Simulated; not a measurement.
# AgSbLi2, a composed functional: a self-consistent calculation at fixed positions

Program: an electronic-structure code (development build), plane waves with its own PAW datasets. The cell is disordered. It was generated, and needn't be a real material.

## Input

Lengths are in Å, energies in eV and positions fractional. Keys for the starting density, mixing and convergence are left out.

```yaml
crystal:
  lattice:
    - [4.010563, 0.387361, 0.074567]
    - [0.76754, 4.110309, 0.764966]
    - [0.49986, -0.181486, 4.830292]
  atoms:
    - { symbol: Ag, position: [0.796969, 0.437908, 0.581105] }
    - { symbol: Sb, position: [0.201256, 0.873939, 0.348614] }
    - { symbol: Li, position: [0.254416, 0.410177, 0.976072] }
    - { symbol: Li, position: [0.742637, 0.899273, 0.9653] }
kpoints:
  mp_grid: { grid: [5, 5, 4], shift: [0.0, 0.0, 0.0] }
magnetization:
  spin_polarized: false
scf:
  occupations: { method: tetrahedron }
  lower_state_search: "off"
hamiltonian:
  pseudopotentials: { kind: paw }
  xc: { exchange: r2scan, correlation: pbe }
basis:
  ecutwfc: 500
```

## Result

- Free energy: -14513.0387 eV per cell, -3628.2597 eV per atom (its zero depends on the PAW datasets)
- Valence electrons: 40
- k-points at the start of the run: 51
- Spin: not polarised

Electrons near each atom are the smooth valence density's integral over a sphere (radii in Å: Ag 1.40, Sb 1.40, Li 1.40). The spheres may overlap, only waves up to 11 Å⁻¹ are summed, and the values aren't ionic charges.

| Atom | Electrons |
|---|---|
| Ag 1 | 18.08 |
| Sb 2 | 13.17 |
| Li 3 | 2.70 |
| Li 4 | 2.71 |

Long-wave Fourier components of the smooth valence density, as the integral over the cell of the density times exp(-iG·r), in electrons:

| h k l | d, Å | Re | Im |
|---|---|---|---|
| 0 0 1 | 4.782 | -16.4 | -1.09 |
| 0 1 0 | 4.048 | -6.22 | 2.21 |
| 1 0 0 | 3.862 | 7.32 | 3.83 |
| 0 1 1 | 3.319 | 14.9 | -10.9 |
| 1 1 0 | 3.253 | 7.56 | -14.5 |
| 1 0 1 | 3.124 | -18.4 | -6.26 |
| 1 1 1 | 2.936 | -5.19 | 9.93 |
| 0 1 -1 | 2.902 | -0.84 | 11.1 |
| 1 0 -1 | 2.898 | 7.83 | -5.17 |
| 1 1 -1 | 2.496 | -8.59 | 19.1 |
| 1 -1 0 | 2.487 | -8.44 | -12.2 |
| 0 0 2 | 2.391 | 6.04 | -1.11 |
| 1 -1 -1 | 2.238 | 10.4 | 12.6 |
| 0 1 2 | 2.192 | -13.6 | 8.48 |

This state isn't known to be the ground state.
